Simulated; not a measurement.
# ZnTe, PBE: a self-consistent calculation at fixed positions

Program: an electronic-structure code (development build), plane waves with its own PAW datasets. The cell is a crystal's, with a point defect. It was generated, and needn't be a real material.

## Input

Lengths are in Å, energies in eV and positions fractional. Keys for the starting density, mixing and convergence are left out.

```yaml
crystal:
  lattice:
    - [0.013231, 2.694879, 2.828368]
    - [2.914338, -0.052793, 2.894392]
    - [2.881973, 2.728539, -0.020429]
  atoms:
    - { symbol: Zn, position: [0.022559, 0.892682, 0.996263] }
    - { symbol: Te, position: [0.442962, 0.506181, 0.523043] }
kpoints:
  mp_grid: { grid: [6, 5, 6], shift: [0.0, 0.0, 0.5] }
magnetization:
  spin_polarized: false
scf:
  occupations: { method: methfessel_paxton, width: 0.0104 }
  lower_state_search: "off"
hamiltonian:
  pseudopotentials: { kind: paw }
  xc: pbe
basis:
  ecutwfc: 420
```

## Result

- Free energy: -10299.1594 eV per cell, -5149.5797 eV per atom (its zero depends on the PAW datasets)
- Energy extrapolated to zero smearing: -10299.1594 eV per cell
- Valence electrons: 28
- k-points at the start of the run: 90
- Spin: not polarised

Electrons near each atom are the smooth valence density's integral over a sphere (radii in Å: Zn 1.40, Te 1.40). The spheres may overlap, only waves up to 11 Å⁻¹ are summed, and the values aren't ionic charges.

| Atom | Electrons |
|---|---|
| Zn 1 | 11.24 |
| Te 2 | 14.22 |

Long-wave Fourier components of the smooth valence density, as its integral over the cell times exp(-iG·r), in electrons:

| h k l | d, Å | Re | Im |
|---|---|---|---|
| 0 1 0 | 3.328 | -3.32 | 5.98 |
| 0 0 1 | 3.279 | -1.23 | 1.68 |
| 1 1 1 | 3.244 | -2.48 | 2.89 |
| 1 0 0 | 3.225 | -0.72 | -4.77 |
| 0 1 1 | 2.891 | 15.2 | 3.67 |
| 1 1 0 | 2.870 | 15.6 | 7.00 |
| 1 0 1 | 2.737 | 16.3 | 0.86 |
| 1 2 1 | 2.053 | 8.27 | 7.01 |
| 1 0 -1 | 2.021 | 11.6 | 1.83 |
| 0 1 -1 | 2.012 | 11.1 | 4.54 |
| 1 -1 0 | 1.994 | 9.80 | -2.37 |
| 1 1 2 | 1.981 | 11.1 | 3.64 |
| 2 1 1 | 1.951 | 10.7 | 5.45 |
| 0 2 1 | 1.749 | -3.68 | 6.65 |

This state isn't known to be the ground state.
